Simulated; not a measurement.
# Bi2O2Ho2, a composed functional: a self-consistent calculation at fixed positions

Program: an electronic-structure code (development build), plane waves with its own PAW datasets. The cell is a known structure type with other elements put in, then strained and with its atoms displaced. It was generated, and needn't be a real material.

## Input

Lengths are in Å, energies in eV and positions fractional. Keys for the starting density, mixing and convergence are left out.

```yaml
crystal:
  lattice:
    - [4.192426, 0.037108, 0.010565]
    - [0.037108, 4.03498, 0.051453]
    - [0.017544, 0.085444, 7.023118]
  atoms:
    - { symbol: Bi, position: [0.99464, 0.511763, 0.199793] }
    - { symbol: Bi, position: [0.463958, 0.025002, 0.81337] }
    - { symbol: O, position: [0.989005, 0.018379, 0.988525] }
    - { symbol: O, position: [0.500677, 0.532476, 0.02248] }
    - { symbol: Ho, position: [0.011938, 0.492005, 0.677979] }
    - { symbol: Ho, position: [0.573777, 0.029531, 0.362467] }
kpoints:
  mp_grid: { grid: [4, 5, 3], shift: [0.5, 0.0, 0.0] }
magnetization:
  spin_polarized: false
scf:
  occupations: { method: fermi_dirac }
  lower_state_search: "off"
hamiltonian:
  pseudopotentials: { kind: paw }
  xc: { exchange: { b88: 0.63, rpbe: 0.37 }, correlation: lda }
basis:
  ecutwfc: 420
```

## Result

- Free energy: -49044.9305 eV per cell, -8174.1551 eV per atom (its zero depends on the PAW datasets)
- Energy extrapolated to zero smearing: -49044.3059 eV per cell
- Valence electrons: 84
- k-points at the start of the run: 30
- Spin: not polarised

Electrons near each atom are the smooth valence density's integral over a sphere (radii in Å: Bi 1.40, O 0.95, Ho 1.40). The spheres may overlap, only waves up to 11 Å⁻¹ are summed, and the values aren't ionic charges.

| Atom | Electrons |
|---|---|
| Bi 1 | 12.91 |
| Bi 2 | 12.95 |
| O 3 | 5.59 |
| O 4 | 5.57 |
| Ho 5 | 19.11 |
| Ho 6 | 19.10 |

Long-wave Fourier components of the smooth valence density, as its integral over the cell times exp(-iG·r), in electrons:

| h k l | d, Å | Re | Im |
|---|---|---|---|
| 0 0 1 | 7.021 | -0.25 | 1.88 |
| 1 0 0 | 4.192 | 1.94 | 4.48 |
| 0 1 0 | 4.034 | -0.28 | -4.19 |
| 1 0 1 | 3.607 | 10.1 | 3.31 |
| 1 0 -1 | 3.592 | -6.88 | -11.8 |
| 0 1 1 | 3.536 | -1.51 | -4.35 |
| 0 0 2 | 3.511 | -16.0 | 3.50 |
| 0 1 -1 | 3.461 | -2.96 | 8.77 |
| 1 1 0 | 2.933 | -30.5 | 7.05 |
| 1 -1 0 | 2.881 | -31.6 | 3.33 |
| 1 1 1 | 2.727 | 21.7 | -10.0 |
| 1 0 2 | 2.698 | -12.0 | -27.4 |
| 1 1 -1 | 2.686 | 9.29 | -2.41 |
| 1 0 -2 | 2.685 | -1.62 | 29.1 |

This state isn't known to be the ground state.
